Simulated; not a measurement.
# ErV2O8K3, r2SCAN: a self-consistent calculation at fixed positions

Program: an electronic-structure code (development build), plane waves with its own PAW datasets. The cell matches entry 4331327 of the Crystallography Open Database, at 1.000 times its volume per atom.

## Input

Lengths are in Å, energies in eV and positions fractional. Keys for the starting density, mixing and convergence are left out.

```yaml
crystal:
  lattice:
    - [5.8798, 0.0, 0.0]
    - [-2.9399, 5.09206, 0.0]
    - [0.0, 0.0, 7.6035]
  atoms:
    - { symbol: Er, position: [0.0, 0.0, 0.5] }
    - { symbol: V, position: [0.6667, 0.3333, 0.7479] }
    - { symbol: V, position: [0.3333, 0.6667, 0.2521] }
    - { symbol: O, position: [0.6667, 0.3333, 0.9581] }
    - { symbol: O, position: [0.3333, 0.6667, 0.0419] }
    - { symbol: O, position: [0.3506, 0.1753, 0.6723] }
    - { symbol: O, position: [0.8247, 0.1753, 0.6723] }
    - { symbol: O, position: [0.8247, 0.6494, 0.6723] }
    - { symbol: O, position: [0.1753, 0.3506, 0.3277] }
    - { symbol: O, position: [0.1753, 0.8247, 0.3277] }
    - { symbol: O, position: [0.6494, 0.8247, 0.3277] }
    - { symbol: K, position: [0.6667, 0.3333, 0.2941] }
    - { symbol: K, position: [0.3333, 0.6667, 0.7059] }
    - { symbol: K, position: [0.0, 0.0, 0.0] }
kpoints:
  mp_grid: { grid: [4, 4, 3], shift: [0.0, 0.0, 0.0] }
magnetization:
  spin_polarized: false
scf:
  occupations: { method: fermi_dirac }
  lower_state_search: standard
hamiltonian:
  pseudopotentials: { kind: paw }
  xc: r2scan
basis:
  ecutwfc: 500
```

## Result

- Free energy: -27123.7916 eV per cell, -1937.4137 eV per atom (its zero depends on the PAW datasets)
- Energy extrapolated to zero smearing: -27123.5895 eV per cell
- Valence electrons: 123
- k-points at the start of the run: 17
- Spin: not polarised

Electrons near each atom are the smooth valence density's integral over a sphere (radii in Å: Er 1.40, V 1.40, O 0.95, K 1.40). The spheres may overlap, only waves up to 11 Å⁻¹ are summed, and the values aren't ionic charges.

| Atom | Electrons |
|---|---|
| Er 1 | 20.10 |
| V 2 | 15.33 |
| V 3 | 15.33 |
| O 4 | 5.80 |
| O 5 | 5.80 |
| O 6 | 5.78 |
| O 7 | 5.78 |
| O 8 | 5.78 |
| O 9 | 5.78 |
| O 10 | 5.78 |
| O 11 | 5.78 |
| K 12 | 7.86 |
| K 13 | 7.86 |
| K 14 | 7.79 |

Long-wave Fourier components of the smooth valence density, as its integral over the cell times exp(-iG·r), in electrons:

| h k l | d, Å | Re | Im |
|---|---|---|---|
| 0 0 1 | 7.604 | -22.0 | 0.00 |
| 0 1 0 | 5.092 | 5.64 | 0.00 |
| 1 0 0 | 5.092 | 5.64 | 0.00 |
| 1 -1 0 | 5.092 | 5.62 | 0.00 |
| 0 1 1 | 4.231 | 2.39 | 0.00 |
| 0 1 -1 | 4.231 | -33.6 | 0.00 |
| 1 0 1 | 4.231 | -33.6 | 0.00 |
| 1 0 -1 | 4.231 | 2.39 | 0.00 |
| 1 -1 1 | 4.231 | 2.39 | 0.00 |
| 1 -1 -1 | 4.231 | -33.6 | 0.00 |
| 0 0 2 | 3.802 | -15.0 | 0.00 |
| 0 1 2 | 3.046 | 27.5 | 0.00 |
| 0 1 -2 | 3.046 | 25.8 | 0.00 |
| 1 0 2 | 3.046 | 25.8 | 0.00 |

This state isn't known to be the ground state.
